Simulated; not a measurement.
# F6KYCs2, r2SCAN: a self-consistent calculation at fixed positions

Program: an electronic-structure code (development build), plane waves with its own PAW datasets. The cell is strained, with displaced atoms. It was generated, and needn't be a real material.

## Input

Lengths are in Å, energies in eV and positions fractional. Keys for the starting density, mixing and convergence are left out.

```yaml
crystal:
  lattice:
    - [-0.035204, 4.730332, 4.791592]
    - [4.685092, -0.005849, 4.762236]
    - [4.713238, 4.729122, -0.033994]
  atoms:
    - { symbol: F, position: [0.787363, 0.224484, 0.206637] }
    - { symbol: F, position: [0.245638, 0.749688, 0.247179] }
    - { symbol: F, position: [0.20412, 0.779579, 0.801974] }
    - { symbol: F, position: [0.756072, 0.194567, 0.787513] }
    - { symbol: F, position: [0.214765, 0.254027, 0.787035] }
    - { symbol: F, position: [0.767285, 0.788345, 0.230844] }
    - { symbol: K, position: [0.491952, 0.501466, 0.522274] }
    - { symbol: "Y", position: [0.005552, 0.964216, 0.025366] }
    - { symbol: Cs, position: [0.265747, 0.274905, 0.267073] }
    - { symbol: Cs, position: [0.772487, 0.742399, 0.766067] }
kpoints:
  mp_grid: { grid: [3, 4, 3], shift: [0.5, 0.0, 0.0] }
magnetization:
  spin_polarized: false
scf:
  occupations: { method: fermi_dirac, width: 0.0428 }
  lower_state_search: "off"
hamiltonian:
  pseudopotentials: { kind: paw }
  xc: r2scan
basis:
  ecutwfc: 500
```

## Result

- Free energy: -21650.1898 eV per cell, -2165.0190 eV per atom (its zero depends on the PAW datasets)
- Energy extrapolated to zero smearing: -21650.1898 eV per cell
- Valence electrons: 80
- k-points at the start of the run: 19
- Spin: not polarised

Electrons near each atom are the smooth valence density's integral over a sphere (radii in Å: F 0.96, K 1.40, Y 1.40, Cs 1.40). The spheres may overlap, only waves up to 11 Å⁻¹ are summed, and the values aren't ionic charges.

| Atom | Electrons |
|---|---|
| F 1 | 6.75 |
| F 2 | 6.74 |
| F 3 | 6.81 |
| F 4 | 6.72 |
| F 5 | 6.71 |
| F 6 | 6.78 |
| K 7 | 7.88 |
| Y 8 | 9.37 |
| Cs 9 | 6.67 |
| Cs 10 | 6.68 |

Long-wave Fourier components of the smooth valence density, as its integral over the cell times exp(-iG·r), in electrons:

| h k l | d, Å | Re | Im |
|---|---|---|---|
| 1 0 0 | 5.507 | 7.34 | -0.44 |
| 0 0 1 | 5.505 | 8.91 | -0.66 |
| 0 1 0 | 5.462 | 5.51 | 1.98 |
| 1 1 1 | 5.453 | 5.84 | 0.36 |
| 1 1 0 | 4.794 | 16.7 | 7.01 |
| 1 0 1 | 4.733 | 16.8 | 1.87 |
| 0 1 1 | 4.716 | 17.8 | 0.06 |
| 1 0 -1 | 3.385 | 9.51 | 1.12 |
| 0 1 -1 | 3.369 | 7.95 | 1.18 |
| 2 1 1 | 3.366 | 6.91 | -2.77 |
| 1 -1 0 | 3.343 | 8.00 | 2.24 |
| 1 2 1 | 3.340 | 7.21 | 4.58 |
| 1 1 2 | 3.338 | 7.54 | -6.02 |
| 1 1 -1 | 2.894 | 1.69 | 2.00 |

This state isn't known to be the ground state.
